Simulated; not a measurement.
# V6Ge2, PBE: a self-consistent calculation at fixed positions

Program: an electronic-structure code (development build), plane waves with its own PAW datasets. The cell is a known structure type with other elements put in, at an estimated volume. It was generated, and needn't be a real material.

## Input

Lengths are in Å, energies in eV and positions fractional. Keys for the starting density, mixing and convergence are left out.

```yaml
crystal:
  lattice:
    - [4.867097, 0.0, 0.0]
    - [0.0, 4.867097, 0.0]
    - [0.0, 0.0, 4.867097]
  atoms:
    - { symbol: V, position: [0.25, 0.0, 0.5] }
    - { symbol: V, position: [0.5, 0.75, 0.0] }
    - { symbol: V, position: [0.75, 0.0, 0.5] }
    - { symbol: V, position: [0.5, 0.25, 0.0] }
    - { symbol: V, position: [0.0, 0.5, 0.75] }
    - { symbol: V, position: [0.0, 0.5, 0.25] }
    - { symbol: Ge, position: [0.0, 0.0, 0.0] }
    - { symbol: Ge, position: [0.5, 0.5, 0.5] }
kpoints:
  mp_grid: { grid: [4, 4, 4], shift: [0.0, 0.0, 0.0] }
magnetization:
  spin_polarized: false
scf:
  occupations: { method: methfessel_paxton, width: 0.0585 }
  lower_state_search: "off"
hamiltonian:
  pseudopotentials: { kind: paw }
  xc: pbe
basis:
  ecutwfc: 420
```

## Result

- Free energy: -26066.8657 eV per cell, -3258.3582 eV per atom (its zero depends on the PAW datasets)
- Energy extrapolated to zero smearing: -26066.8638 eV per cell
- Valence electrons: 106
- k-points at the start of the run: 10
- Spin: not polarised

Electrons near each atom are the smooth valence density's integral over a sphere (radii in Å: V 1.40, Ge 1.40). The spheres may overlap, only waves up to 11 Å⁻¹ are summed, and the values aren't ionic charges.

| Atom | Electrons |
|---|---|
| V 1 | 12.37 |
| V 2 | 12.37 |
| V 3 | 12.37 |
| V 4 | 12.37 |
| V 5 | 12.37 |
| V 6 | 12.37 |
| Ge 7 | 13.27 |
| Ge 8 | 13.27 |

Long-wave Fourier components of the smooth valence density, as its integral over the cell times exp(-iG·r), in electrons:

| h k l | d, Å | Re | Im |
|---|---|---|---|
| 0 1 1 | 3.442 | 2.46 | 0.00 |
| 0 1 -1 | 3.442 | 2.46 | 0.00 |
| 1 0 1 | 3.442 | 2.46 | 0.00 |
| 1 0 -1 | 3.442 | 2.46 | 0.00 |
| 1 1 0 | 3.442 | 2.46 | 0.00 |
| 1 -1 0 | 3.442 | 2.46 | 0.00 |
| 0 0 2 | 2.433 | 31.0 | 0.00 |
| 0 2 0 | 2.433 | 31.0 | 0.00 |
| 2 0 0 | 2.433 | 31.0 | 0.00 |
| 0 1 2 | 2.177 | 24.8 | 0.00 |
| 0 1 -2 | 2.177 | 24.8 | 0.00 |
| 0 2 1 | 2.177 | -24.8 | 0.00 |
| 0 2 -1 | 2.177 | -24.8 | 0.00 |
| 1 0 2 | 2.177 | -24.8 | 0.00 |

This state isn't known to be the ground state.
